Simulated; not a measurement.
# PAsAg2K4, a composed functional: a self-consistent calculation at fixed positions

Program: an electronic-structure code (development build), plane waves with its own PAW datasets. The cell is a crystal's, with a point defect. It was generated, and needn't be a real material.

## Input

Lengths are in Å, energies in eV and positions fractional. Keys for the starting density, mixing and convergence are left out.

```yaml
crystal:
  lattice:
    - [4.730355, 3.801297, -0.15909]
    - [4.701535, -3.76454, -0.144613]
    - [0.18458, 0.011222, -5.91068]
  atoms:
    - { symbol: P, position: [0.287427, 0.74202, 0.757896] }
    - { symbol: As, position: [0.741239, 0.243882, 0.258199] }
    - { symbol: Ag, position: [0.503486, 0.499402, 0.990472] }
    - { symbol: Ag, position: [0.517868, 0.514444, 0.497938] }
    - { symbol: K, position: [0.680059, 0.971534, 0.776879] }
    - { symbol: K, position: [0.31166, 0.022387, 0.248078] }
    - { symbol: K, position: [0.966235, 0.689864, 0.245441] }
    - { symbol: K, position: [0.050714, 0.318893, 0.727769] }
kpoints:
  mp_grid: { grid: [3, 3, 3], shift: [0.5, 0.0, 0.0] }
magnetization:
  spin_polarized: false
scf:
  occupations: { method: fermi_dirac, width: 0.029 }
  lower_state_search: "off"
hamiltonian:
  pseudopotentials: { kind: paw }
  xc: { exchange: r2scan, correlation: pbesol }
total_charge: -2
basis:
  ecutwfc: 500
```

## Result

- Free energy: -27024.6319 eV per cell, -3378.0790 eV per atom (its zero depends on the PAW datasets)
- Energy extrapolated to zero smearing: -27024.6260 eV per cell
- Valence electrons: 96
- k-points at the start of the run: 14
- Spin: not polarised

Electrons near each atom are the smooth valence density's integral over a sphere (radii in Å: P 1.39, As 1.40, Ag 1.40, K 1.40). The spheres may overlap, only waves up to 11 Å⁻¹ are summed, and the values aren't ionic charges.

| Atom | Electrons |
|---|---|
| P 1 | 4.92 |
| As 2 | 14.42 |
| Ag 3 | 18.44 |
| Ag 4 | 18.42 |
| K 5 | 7.95 |
| K 6 | 7.95 |
| K 7 | 7.94 |
| K 8 | 7.93 |

Long-wave Fourier components of the smooth valence density, as its integral over the cell times exp(-iG·r), in electrons:

| h k l | d, Å | Re | Im |
|---|---|---|---|
| 1 0 0 | 5.920 | -27.3 | 10.9 |
| 0 0 1 | 5.902 | 0.00 | -8.85 |
| 0 1 0 | 5.877 | -24.8 | -7.53 |
| 1 1 0 | 4.709 | 31.9 | -2.62 |
| 1 0 1 | 4.271 | 5.81 | -2.28 |
| 0 1 1 | 4.243 | -4.32 | -1.31 |
| 1 0 -1 | 4.093 | -8.07 | 0.28 |
| 0 1 -1 | 4.090 | 6.90 | 2.21 |
| 1 1 1 | 3.800 | 0.54 | -5.15 |
| 1 -1 0 | 3.783 | 10.0 | -0.03 |
| 1 1 -1 | 3.572 | -1.18 | 13.1 |
| 1 -1 1 | 3.190 | -20.7 | 9.22 |
| 1 -1 -1 | 3.180 | 21.1 | -9.41 |
| 2 0 0 | 2.960 | 14.8 | -4.88 |

This state isn't known to be the ground state.
